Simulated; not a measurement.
# K2La2Ti2O8, r2SCAN: a self-consistent calculation at fixed positions

Program: an electronic-structure code (development build), plane waves with its own PAW datasets. The cell matches entry 2229871 of the Crystallography Open Database, at 0.984 times its volume per atom.

## Input

Lengths are in Å, energies in eV and positions fractional. Keys for the starting density, mixing and convergence are left out.

```yaml
crystal:
  lattice:
    - [3.820493, 0.0, 0.0]
    - [0.0, 3.820493, 0.0]
    - [0.0, 0.0, 13.395668]
  atoms:
    - { symbol: K, position: [0.25, 0.25, 0.595] }
    - { symbol: K, position: [0.75, 0.75, 0.405] }
    - { symbol: La, position: [0.25, 0.25, 0.89446] }
    - { symbol: La, position: [0.75, 0.75, 0.10554] }
    - { symbol: Ti, position: [0.75, 0.75, 0.74203] }
    - { symbol: Ti, position: [0.25, 0.25, 0.25797] }
    - { symbol: O, position: [0.75, 0.25, 0.7723] }
    - { symbol: O, position: [0.25, 0.75, 0.7723] }
    - { symbol: O, position: [0.25, 0.75, 0.2277] }
    - { symbol: O, position: [0.75, 0.25, 0.2277] }
    - { symbol: O, position: [0.25, 0.25, 0.3897] }
    - { symbol: O, position: [0.75, 0.75, 0.6103] }
    - { symbol: O, position: [0.25, 0.25, 0.0681] }
    - { symbol: O, position: [0.75, 0.75, 0.9319] }
kpoints:
  mp_grid: { grid: [5, 5, 2], shift: [0.0, 0.0, 0.0] }
magnetization:
  spin_polarized: false
scf:
  occupations: { method: fermi_dirac }
  lower_state_search: "off"
hamiltonian:
  pseudopotentials: { kind: paw }
  xc: r2scan
basis:
  ecutwfc: 500
```

## Result

- Free energy: -25196.6044 eV per cell, -1799.7575 eV per atom (its zero depends on the PAW datasets)
- Energy extrapolated to zero smearing: -25196.6044 eV per cell
- Valence electrons: 112
- k-points at the start of the run: 12
- Spin: not polarised

Electrons near each atom are the smooth valence density's integral over a sphere (radii in Å: K 1.40, La 1.40, Ti 1.40, O 0.95). The spheres may overlap, only waves up to 11 Å⁻¹ are summed, and the values aren't ionic charges.

| Atom | Electrons |
|---|---|
| K 1 | 7.89 |
| K 2 | 7.89 |
| La 3 | 8.23 |
| La 4 | 8.23 |
| Ti 5 | 12.17 |
| Ti 6 | 12.17 |
| O 7 | 5.81 |
| O 8 | 5.81 |
| O 9 | 5.81 |
| O 10 | 5.81 |
| O 11 | 5.72 |
| O 12 | 5.72 |
| O 13 | 5.67 |
| O 14 | 5.67 |

Long-wave Fourier components of the smooth valence density, as its integral over the cell times exp(-iG·r), in electrons:

| h k l | d, Å | Re | Im |
|---|---|---|---|
| 0 0 1 | 13.396 | 5.80 | 0.00 |
| 0 0 2 | 6.698 | -23.4 | 0.00 |
| 0 0 3 | 4.465 | -0.10 | 0.00 |
| 0 1 1 | 3.674 | -13.8 | 0.00 |
| 0 1 -1 | 3.674 | 13.8 | 0.00 |
| 1 0 1 | 3.674 | -13.8 | 0.00 |
| 1 0 -1 | 3.674 | 13.8 | 0.00 |
| 0 0 4 | 3.349 | 4.49 | 0.00 |
| 0 1 2 | 3.319 | 2.68 | 0.00 |
| 0 1 -2 | 3.319 | -2.68 | 0.00 |
| 1 0 2 | 3.319 | 2.68 | 0.00 |
| 1 0 -2 | 3.319 | -2.68 | 0.00 |
| 0 1 3 | 2.903 | 13.9 | 0.00 |
| 0 1 -3 | 2.903 | -13.9 | 0.00 |

This state isn't known to be the ground state.
